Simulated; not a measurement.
# BaS, r2SCAN: a self-consistent calculation at fixed positions

Program: an electronic-structure code (development build), plane waves with its own PAW datasets. The cell is a known structure type with other elements put in, at an estimated volume, with no exact symmetry. It was generated, and needn't be a real material.

## Input

Lengths are in Å, energies in eV and positions fractional. Keys for the starting density, mixing and convergence are left out.

```yaml
crystal:
  lattice:
    - [-0.00369065, 3.38195826, 3.39124978]
    - [3.30982689, 0.07097505, 3.31658509]
    - [3.27142859, 3.26889527, 0.10937235]
  atoms:
    - { symbol: Ba, position: [0.98772, 0.011357, 0.991677] }
    - { symbol: S, position: [0.494213, 0.494701, 0.518323] }
kpoints:
  mp_grid: { grid: [5, 5, 5], shift: [0.0, 0.0, 0.0] }
magnetization:
  spin_polarized: false
scf:
  occupations: { method: fermi_dirac }
  lower_state_search: "off"
hamiltonian:
  pseudopotentials: { kind: paw }
  xc: r2scan
basis:
  ecutwfc: 500
```

## Result

- Free energy: -6875.0587 eV per cell, -3437.5294 eV per atom (its zero depends on the PAW datasets)
- Energy extrapolated to zero smearing: -6875.0587 eV per cell
- Valence electrons: 16
- k-points at the start of the run: 63
- Spin: not polarised

Electrons near each atom are the smooth valence density's integral over a sphere (radii in Å: Ba 1.40, S 1.32). The spheres may overlap, only waves up to 11 Å⁻¹ are summed, and the values aren't ionic charges.

| Atom | Electrons |
|---|---|
| Ba 1 | 7.32 |
| S 2 | 5.29 |

Long-wave Fourier components of the smooth valence density, as its integral over the cell times exp(-iG·r), in electrons:

| h k l | d, Å | Re | Im |
|---|---|---|---|
| 1 0 0 | 3.876 | 1.08 | 0.24 |
| 1 1 1 | 3.870 | 1.09 | 0.47 |
| 0 1 0 | 3.761 | 1.05 | -0.47 |
| 0 0 1 | 3.703 | 1.07 | 0.67 |
| 1 1 0 | 3.295 | 7.18 | 0.24 |
| 0 1 1 | 3.292 | 7.17 | -0.34 |
| 1 0 1 | 3.286 | 7.11 | 0.26 |
| 2 1 1 | 2.395 | 3.50 | 0.25 |
| 1 2 1 | 2.342 | 3.28 | -0.04 |
| 1 -1 0 | 2.341 | 3.25 | 0.28 |
| 1 0 -1 | 2.316 | 3.14 | 0.25 |
| 1 1 2 | 2.310 | 3.10 | -0.02 |
| 0 1 -1 | 2.264 | 2.89 | -0.02 |
| 2 2 1 | 2.021 | 0.31 | 0.05 |

This state isn't known to be the ground state.
